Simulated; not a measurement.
# Hf6Te6Ge6, PBE: a self-consistent calculation at fixed positions

Program: an electronic-structure code (development build), plane waves with its own PAW datasets. The cell is a slab in vacuum. It was generated, and needn't be a real material.

## Input

Lengths are in Å, energies in eV and positions fractional. Keys for the starting density, mixing and convergence are left out.

```yaml
crystal:
  lattice:
    - [8.5185, 0.0, 0.0]
    - [0.030997, 3.879258, 0.0]
    - [0.0, 0.0, 27.37433707]
  atoms:
    - { symbol: Hf, position: [0.278896, 0.002388, 0.32086909] }
    - { symbol: Hf, position: [0.232536, 0.99713, 0.4613809] }
    - { symbol: Hf, position: [0.268569, 0.997368, 0.60705871] }
    - { symbol: Hf, position: [0.755024, 0.450699, 0.39232278] }
    - { symbol: Hf, position: [0.760857, 0.465868, 0.53120815] }
    - { symbol: Hf, position: [0.767271, 0.469795, 0.6727258] }
    - { symbol: Te, position: [0.600631, 0.971542, 0.31834925] }
    - { symbol: Te, position: [0.625501, 0.032847, 0.45467799] }
    - { symbol: Te, position: [0.625322, 0.971055, 0.59763397] }
    - { symbol: Te, position: [0.376195, 0.498313, 0.38991401] }
    - { symbol: Te, position: [0.395733, 0.490885, 0.53136919] }
    - { symbol: Te, position: [0.374386, 0.497104, 0.68165075] }
    - { symbol: Ge, position: [0.984978, 0.965811, 0.38639318] }
    - { symbol: Ge, position: [0.993884, 0.936353, 0.52621707] }
    - { symbol: Ge, position: [0.018454, 0.97705, 0.67545181] }
    - { symbol: Ge, position: [0.998544, 0.48762, 0.32526457] }
    - { symbol: Ge, position: [0.008863, 0.474589, 0.45727696] }
    - { symbol: Ge, position: [0.001481, 0.460729, 0.60108052] }
kpoints:
  mp_grid: { grid: [2, 5, 1], shift: [0.5, 0.0, 0.0] }
magnetization:
  spin_polarized: false
scf:
  occupations: { method: fermi_dirac }
hamiltonian:
  pseudopotentials: { kind: paw }
  xc: pbe
basis:
  ecutwfc: 420
efield:
  axis: 3
  dipole_correction: true
```

## Result

- Free energy: -161982.7870 eV per cell, -8999.0437 eV per atom (its zero depends on the PAW datasets)
- Energy extrapolated to zero smearing: -161982.6704 eV per cell
- Valence electrons: 336
- k-points at the start of the run: 5
- Spin: not polarised

Electrons near each atom are the smooth valence density's integral over a sphere (radii in Å: Hf 1.40, Te 1.40, Ge 1.40). The spheres may overlap, only waves up to 11 Å⁻¹ are summed, and the values aren't ionic charges.

| Atom | Electrons |
|---|---|
| Hf 1 | 23.89 |
| Hf 2 | 23.97 |
| Hf 3 | 23.84 |
| Hf 4 | 24.07 |
| Hf 5 | 23.99 |
| Hf 6 | 23.71 |
| Te 7 | 14.19 |
| Te 8 | 14.31 |
| Te 9 | 14.25 |
| Te 10 | 14.26 |
| Te 11 | 14.22 |
| Te 12 | 14.10 |
| Ge 13 | 13.16 |
| Ge 14 | 13.09 |
| Ge 15 | 12.79 |
| Ge 16 | 12.89 |
| Ge 17 | 13.16 |
| Ge 18 | 12.95 |

Long-wave Fourier components of the smooth valence density, as the integral over the cell of the density times exp(-iG·r), in electrons:

| h k l | d, Å | Re | Im |
|---|---|---|---|
| 0 0 1 | 27.374 | -245 | -6.29 |
| 0 0 2 | 13.687 | 56.6 | 7.13 |
| 0 0 3 | 9.125 | 65.7 | -3.38 |
| 1 0 0 | 8.518 | 14.3 | -0.20 |
| 1 0 1 | 8.133 | -24.2 | 1.82 |
| 1 0 -1 | 8.133 | -1.62 | -6.70 |
| 1 0 2 | 7.232 | 14.2 | 5.05 |
| 1 0 -2 | 7.232 | 2.40 | 7.44 |
| 0 0 4 | 6.844 | -53.3 | 0.25 |
| 1 0 3 | 6.227 | 8.48 | -11.9 |
| 1 0 -3 | 6.227 | -11.9 | 2.17 |
| 0 0 5 | 5.475 | -19.9 | -0.29 |
| 1 0 4 | 5.335 | -15.0 | 9.95 |
| 1 0 -4 | 5.335 | 11.1 | -12.4 |

This state isn't known to be the ground state.
